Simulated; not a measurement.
# F6ReHg, PBE +U: a self-consistent calculation at fixed positions

Program: an electronic-structure code (development build), plane waves with its own PAW datasets. The cell is a known structure type with other elements put in, at an estimated volume. It was generated, and needn't be a real material.

## Input

Lengths are in Å, energies in eV and positions fractional. Keys for the starting density, mixing and convergence are left out.

```yaml
crystal:
  lattice:
    - [5.146597, 0.0, 0.0]
    - [-2.573299, 4.457086, 0.0]
    - [0.0, -2.971387, 4.772244]
  atoms:
    - { symbol: F, position: [0.2385, 0.857, 0.7855] }
    - { symbol: F, position: [0.9285, 0.167, 0.7855] }
    - { symbol: F, position: [0.6185, 0.547, 0.7855] }
    - { symbol: F, position: [0.7615, 0.143, 0.2145] }
    - { symbol: F, position: [0.0715, 0.833, 0.2145] }
    - { symbol: F, position: [0.3815, 0.453, 0.2145] }
    - { symbol: Re, position: [0.0, 0.0, 0.0], spin: 2.0 }
    - { symbol: Hg, position: [0.5, 0.0, 0.5] }
kpoints:
  mp_grid: { grid: [4, 5, 4], shift: [0.0, 0.0, 0.0] }
magnetization:
  spin_polarized: true
scf:
  occupations: { method: fermi_dirac }
hamiltonian:
  pseudopotentials: { kind: paw }
  xc: pbe
  hubbard:
    sites: [{ species: Re, l: d, u_eff: 3.08 }]
    projectors: all-electron-ortho-atomic
basis:
  ecutwfc: 420
```

## Result

- Free energy: -29526.4201 eV per cell, -3690.8025 eV per atom (its zero depends on the PAW datasets)
- Energy extrapolated to zero smearing: -29526.4200 eV per cell
- Valence electrons: 77
- k-points at the start of the run: 42
- Spin: collinear
- Total spin moment of the cell: about 3.0 μB

Electrons near each atom are the smooth valence density's integral over a sphere (radii in Å: F 0.96, Re 1.40, Hg 1.40). The spheres may overlap, only waves up to 11 Å⁻¹ are summed, and the values aren't ionic charges. The spin moments are the program's own, from other spheres that don't overlap.

| Atom | Electrons | Spin moment, μB |
|---|---|---|
| F 1 | 6.78 | 0.06 |
| F 2 | 6.78 | 0.06 |
| F 3 | 6.78 | 0.06 |
| F 4 | 6.78 | 0.06 |
| F 5 | 6.78 | 0.06 |
| F 6 | 6.78 | 0.06 |
| Re 7 | 14.66 | 1.36 |
| Hg 8 | 18.45 | 0.02 |

Eigenvalues of the Hubbard occupation matrices (spin up; spin down):

- Re 7 5d: 0.32 0.32 0.97 0.97 0.98; 0.17 0.18 0.18 0.29 0.29

Long-wave Fourier components of the smooth valence density, as its integral over the cell times exp(-iG·r), in electrons:

| h k l | d, Å | Re | Im |
|---|---|---|---|
| 0 0 1 | 4.772 | 3.56 | 0.00 |
| 0 1 -1 | 4.256 | -1.92 | 0.00 |
| 1 -1 0 | 4.256 | -1.92 | 0.00 |
| 1 0 0 | 4.256 | -1.92 | 0.00 |
| 1 0 -1 | 3.784 | 26.2 | 0.00 |
| 1 -1 1 | 3.784 | 26.2 | 0.00 |
| 0 1 0 | 3.784 | 26.2 | 0.00 |
| 0 1 -2 | 2.791 | 18.6 | 0.00 |
| 1 0 1 | 2.791 | 18.6 | 0.00 |
| 1 -1 -1 | 2.791 | 18.6 | 0.00 |
| 1 1 -1 | 2.573 | 3.17 | 0.00 |
| 1 -2 1 | 2.573 | 3.17 | 0.00 |
| 2 -1 0 | 2.573 | 3.17 | 0.00 |
| 0 1 1 | 2.409 | -5.51 | 0.00 |

This state isn't known to be the ground state.
